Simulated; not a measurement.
# K4Pb2Cd2, a composed functional: a self-consistent calculation at fixed positions

Program: an electronic-structure code (development build), plane waves with its own PAW datasets. The cell is strained, with displaced atoms. It was generated, and needn't be a real material.

## Input

Lengths are in Å, energies in eV and positions fractional. Keys for the starting density, mixing and convergence are left out.

```yaml
crystal:
  lattice:
    - [-6.424137, 0.000984, 0.002397]
    - [-0.001378, -4.270409, 5.441564]
    - [-0.002688, 4.27882, 5.448169]
  atoms:
    - { symbol: K, position: [0.752006, 0.311333, 0.022145] }
    - { symbol: K, position: [0.251964, 0.011746, 0.319323] }
    - { symbol: K, position: [0.761115, 0.959881, 0.682934] }
    - { symbol: K, position: [0.242251, 0.685321, 0.961125] }
    - { symbol: Pb, position: [0.756921, 0.768923, 0.225702] }
    - { symbol: Pb, position: [0.262187, 0.223493, 0.763044] }
    - { symbol: Cd, position: [0.01171, 0.487633, 0.478174] }
    - { symbol: Cd, position: [0.51271, 0.477018, 0.491657] }
kpoints:
  mp_grid: { grid: [2, 2, 2], shift: [0, 0, 0] }
magnetization:
  spin_polarized: false
scf:
  occupations: { method: fermi_dirac }
hamiltonian:
  pseudopotentials: { kind: paw }
  xc:
    exchange: pbe
    correlation: pbe
    exx: { coeff: 0.115, omega: 0.136 }
basis:
  ecutwfc: 420
```

## Result

The hybrid ran on the mesh above. Its free energy and density were then corrected to a 3×3×3 mesh, by adding the change that a PBE run showed between the two meshes.

- Free energy: -46482.6418 eV per cell, -5810.3302 eV per atom (its zero depends on the PAW datasets)
- Valence electrons: 104
- k-points at the start of the run: 8
- Spin: not polarised

Electrons near each atom are the smooth valence density's integral over a sphere (radii in Å: K 1.40, Pb 1.40, Cd 1.40). The spheres may overlap, only waves up to 11 Å⁻¹ are summed, and the values aren't ionic charges.

| Atom | Electrons |
|---|---|
| K 1 | 7.83 |
| K 2 | 7.83 |
| K 3 | 7.83 |
| K 4 | 7.83 |
| Pb 5 | 12.12 |
| Pb 6 | 12.13 |
| Cd 7 | 18.73 |
| Cd 8 | 18.74 |

Long-wave Fourier components of the smooth valence density, as its integral over the cell times exp(-iG·r), in electrons:

| h k l | d, Å | Re | Im |
|---|---|---|---|
| 0 0 1 | 6.730 | -24.8 | -2.51 |
| 0 1 0 | 6.720 | -23.6 | -2.66 |
| 1 0 0 | 6.424 | 0.51 | 0.13 |
| 0 1 1 | 5.445 | 41.2 | 7.36 |
| 1 0 1 | 4.648 | 11.8 | -1.25 |
| 1 0 -1 | 4.645 | -11.0 | 2.99 |
| 1 1 0 | 4.644 | -10.8 | 2.04 |
| 1 -1 0 | 4.643 | 10.8 | -3.39 |
| 0 1 -1 | 4.275 | 6.54 | 0.54 |
| 1 1 1 | 4.155 | -0.28 | 0.78 |
| 1 -1 -1 | 4.152 | -1.38 | -0.87 |
| 1 -1 1 | 3.559 | -17.5 | 2.97 |
| 1 1 -1 | 3.558 | 17.9 | -1.53 |
| 0 0 2 | 3.365 | 15.1 | 5.46 |

This state isn't known to be the ground state.
